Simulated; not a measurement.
# K4Yb4S8, PBE: a self-consistent calculation at fixed positions

Program: an electronic-structure code (development build), plane waves with its own PAW datasets. The cell is disordered. It was generated, and needn't be a real material.

## Input

Lengths are in Å, energies in eV and positions fractional. Keys for the starting density, mixing and convergence are left out.

```yaml
crystal:
  lattice:
    - [7.423431, -0.699121, -0.963903]
    - [0.944695, 8.525821, 0.238203]
    - [0.332061, -0.177721, 6.330365]
  atoms:
    - { symbol: K, position: [0.481953, 0.163304, 0.91392] }
    - { symbol: K, position: [0.109934, 0.024711, 0.624788] }
    - { symbol: K, position: [0.825012, 0.907564, 0.03449] }
    - { symbol: K, position: [0.992432, 0.668935, 0.447877] }
    - { symbol: Yb, position: [0.802025, 0.374129, 0.176215] }
    - { symbol: Yb, position: [0.137989, 0.39546, 0.790059] }
    - { symbol: Yb, position: [0.233519, 0.311347, 0.298639] }
    - { symbol: Yb, position: [0.397895, 0.782665, 0.909399] }
    - { symbol: S, position: [0.709405, 0.61277, 0.843673] }
    - { symbol: S, position: [0.074203, 0.657579, 0.012386] }
    - { symbol: S, position: [0.455415, 0.480913, 0.046793] }
    - { symbol: S, position: [0.519852, 0.507127, 0.427921] }
    - { symbol: S, position: [0.781727, 0.420692, 0.611278] }
    - { symbol: S, position: [0.737156, 0.980392, 0.466783] }
    - { symbol: S, position: [0.842717, 0.20223, 0.811922] }
    - { symbol: S, position: [0.195936, 0.944717, 0.19895] }
kpoints:
  mp_grid: { grid: [3, 2, 3], shift: [0.5, 0.5, 0.5] }
magnetization:
  spin_polarized: false
scf:
  occupations: { method: fermi_dirac }
  lower_state_search: "off"
hamiltonian:
  pseudopotentials: { kind: paw }
  xc: pbe
basis:
  ecutwfc: 420
```

## Result

- Free energy: -68553.5366 eV per cell, -4284.5960 eV per atom (its zero depends on the PAW datasets)
- Energy extrapolated to zero smearing: -68553.3068 eV per cell
- Valence electrons: 180
- k-points at the start of the run: 9
- Spin: not polarised

Electrons near each atom are the smooth valence density's integral over a sphere (radii in Å: K 1.40, Yb 1.40, S 1.32). The spheres may overlap, only waves up to 11 Å⁻¹ are summed, and the values aren't ionic charges.

| Atom | Electrons |
|---|---|
| K 1 | 7.94 |
| K 2 | 7.96 |
| K 3 | 7.98 |
| K 4 | 7.92 |
| Yb 5 | 22.06 |
| Yb 6 | 22.14 |
| Yb 7 | 22.07 |
| Yb 8 | 22.05 |
| S 9 | 5.31 |
| S 10 | 5.31 |
| S 11 | 5.39 |
| S 12 | 5.25 |
| S 13 | 5.43 |
| S 14 | 5.13 |
| S 15 | 5.38 |
| S 16 | 5.24 |

Long-wave Fourier components of the smooth valence density, as its integral over the cell times exp(-iG·r), in electrons:

| h k l | d, Å | Re | Im |
|---|---|---|---|
| 0 1 0 | 8.580 | -32.9 | -22.7 |
| 1 0 0 | 7.497 | 14.3 | -17.8 |
| 0 0 1 | 6.324 | 30.8 | -0.30 |
| 1 1 0 | 5.683 | -12.2 | -17.0 |
| 1 -1 0 | 5.609 | -7.20 | 17.9 |
| 0 1 1 | 5.107 | -20.3 | 18.6 |
| 0 1 -1 | 5.075 | 16.2 | 3.97 |
| 1 0 -1 | 5.020 | -27.7 | 2.54 |
| 1 0 1 | 4.667 | -5.44 | -3.37 |
| 1 1 -1 | 4.340 | 4.95 | -8.64 |
| 1 -1 -1 | 4.326 | -1.35 | 21.6 |
| 0 2 0 | 4.290 | -11.5 | 49.9 |
| 1 1 1 | 4.123 | 12.3 | -16.5 |
| 1 -1 1 | 4.078 | -45.9 | -0.24 |

This state isn't known to be the ground state.
